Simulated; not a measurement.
# Mg2Te2, r2SCAN: a self-consistent calculation at fixed positions

Program: an electronic-structure code (development build), plane waves with its own PAW datasets. The cell is strained, with displaced atoms. It was generated, and needn't be a real material.

## Input

Lengths are in Å, energies in eV and positions fractional. Keys for the starting density, mixing and convergence are left out.

```yaml
crystal:
  lattice:
    - [4.47184, -0.011296, 0.003737]
    - [-2.245703, 3.927275, -0.011026]
    - [0.006087, -0.017225, 7.350702]
  atoms:
    - { symbol: Mg, position: [0.331882, 0.716495, 0.025581] }
    - { symbol: Mg, position: [0.633921, 0.264352, 0.498394] }
    - { symbol: Te, position: [0.295985, 0.620667, 0.391091] }
    - { symbol: Te, position: [0.616698, 0.28516, 0.870618] }
kpoints:
  mp_grid: { grid: [5, 5, 3], shift: [0.0, 0.0, 0.5] }
magnetization:
  spin_polarized: false
scf:
  occupations: { method: fermi_dirac }
  lower_state_search: "off"
hamiltonian:
  pseudopotentials: { kind: paw }
  xc: r2scan
basis:
  ecutwfc: 500
```

## Result

- Free energy: -17846.2257 eV per cell, -4461.5564 eV per atom (its zero depends on the PAW datasets)
- Energy extrapolated to zero smearing: -17846.2257 eV per cell
- Valence electrons: 52
- k-points at the start of the run: 38
- Spin: not polarised

Electrons near each atom are the smooth valence density's integral over a sphere (radii in Å: Mg 1.40, Te 1.40). The spheres may overlap, only waves up to 11 Å⁻¹ are summed, and the values aren't ionic charges.

| Atom | Electrons |
|---|---|
| Mg 1 | 8.93 |
| Mg 2 | 8.97 |
| Te 3 | 14.33 |
| Te 4 | 14.29 |

Long-wave Fourier components of the smooth valence density, as the integral over the cell of the density times exp(-iG·r), in electrons:

| h k l | d, Å | Re | Im |
|---|---|---|---|
| 0 0 1 | 7.351 | -1.35 | -0.13 |
| 0 1 0 | 3.922 | -13.2 | -3.49 |
| 1 -1 0 | 3.893 | -22.0 | -0.29 |
| 1 0 0 | 3.876 | -20.8 | -4.30 |
| 0 0 2 | 3.675 | 16.5 | 19.7 |
| 0 1 -1 | 3.467 | -9.72 | -1.66 |
| 0 1 1 | 3.453 | 16.7 | 5.31 |
| 1 -1 1 | 3.446 | 13.1 | -3.10 |
| 1 -1 -1 | 3.435 | -13.6 | -3.50 |
| 1 0 -1 | 3.430 | 10.8 | 3.88 |
| 1 0 1 | 3.428 | -14.2 | -2.41 |
| 0 1 -2 | 2.688 | -7.75 | 8.52 |
| 1 -1 2 | 2.678 | -8.48 | -5.17 |
| 0 1 2 | 2.675 | 1.67 | -6.23 |

This state isn't known to be the ground state.
